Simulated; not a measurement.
# Lu2Si2Al, PBE with spin-orbit coupling: a self-consistent calculation at fixed positions

Program: an electronic-structure code (development build), plane waves with its own PAW datasets. The cell is strained, with displaced atoms. It was generated, and needn't be a real material.

## Input

Lengths are in Å, energies in eV and positions fractional. Keys for the starting density, mixing and convergence are left out.

```yaml
crystal:
  lattice:
    - [0.001207, 0.000586, 4.012943]
    - [4.217987, -2.840262, 2.007326]
    - [4.218228, 2.842415, -2.004788]
  atoms:
    - { symbol: Lu, position: [0.677194, 0.709631, 0.751518] }
    - { symbol: Lu, position: [0.44186, 0.246812, 0.252829] }
    - { symbol: Si, position: [0.743599, 0.728997, 0.27688] }
    - { symbol: Si, position: [0.207132, 0.320308, 0.674479] }
    - { symbol: Al, position: [0.989663, 0.003738, 0.047401] }
kpoints:
  mp_grid: { grid: [6, 4, 4], shift: [0.0, 0.5, 0.5] }
magnetization:
  noncollinear: true
  spin_orbit: true
scf:
  occupations: { method: fermi_dirac }
hamiltonian:
  pseudopotentials: { kind: paw_fr }
  xc: pbe
basis:
  ecutwfc: 420
```

## Result

- Free energy: -31309.1371 eV per cell, -6261.8274 eV per atom (its zero depends on the PAW datasets)
- Energy extrapolated to zero smearing: -31309.0980 eV per cell
- Valence electrons: 61
- k-points at the start of the run: 48
- Spin: spinor wavefunctions, with every site's spin moment under 0.01 μB

Electrons near each atom are the smooth valence density's integral over a sphere (radii in Å: Lu 1.40, Si 1.40, Al 1.40). The spheres may overlap, only waves up to 11 Å⁻¹ are summed, and the values aren't ionic charges.

| Atom | Electrons |
|---|---|
| Lu 1 | 23.08 |
| Lu 2 | 23.13 |
| Si 3 | 3.73 |
| Si 4 | 3.52 |
| Al 5 | 2.36 |

Long-wave Fourier components of the smooth valence density, as its integral over the cell times exp(-iG·r), in electrons:

| h k l | d, Å | Re | Im |
|---|---|---|---|
| 0 0 1 | 4.715 | -0.15 | -0.74 |
| 0 1 0 | 4.712 | -4.60 | -0.52 |
| 0 1 1 | 4.218 | -34.3 | -5.44 |
| 1 1 0 | 3.625 | -24.0 | 5.26 |
| 1 0 -1 | 3.623 | 21.6 | -8.76 |
| 1 0 0 | 3.279 | -23.7 | 9.87 |
| 1 1 -1 | 3.278 | -26.5 | 6.53 |
| 0 1 -1 | 2.842 | 31.5 | 5.60 |
| 1 1 1 | 2.590 | 25.1 | -6.33 |
| 1 2 0 | 2.588 | 27.9 | -2.84 |
| 1 0 -2 | 2.588 | 22.2 | -7.73 |
| 1 -1 -1 | 2.588 | 18.1 | -9.53 |
| 0 1 2 | 2.521 | 3.45 | 0.29 |
| 0 2 1 | 2.520 | 6.76 | 1.88 |

This state isn't known to be the ground state.
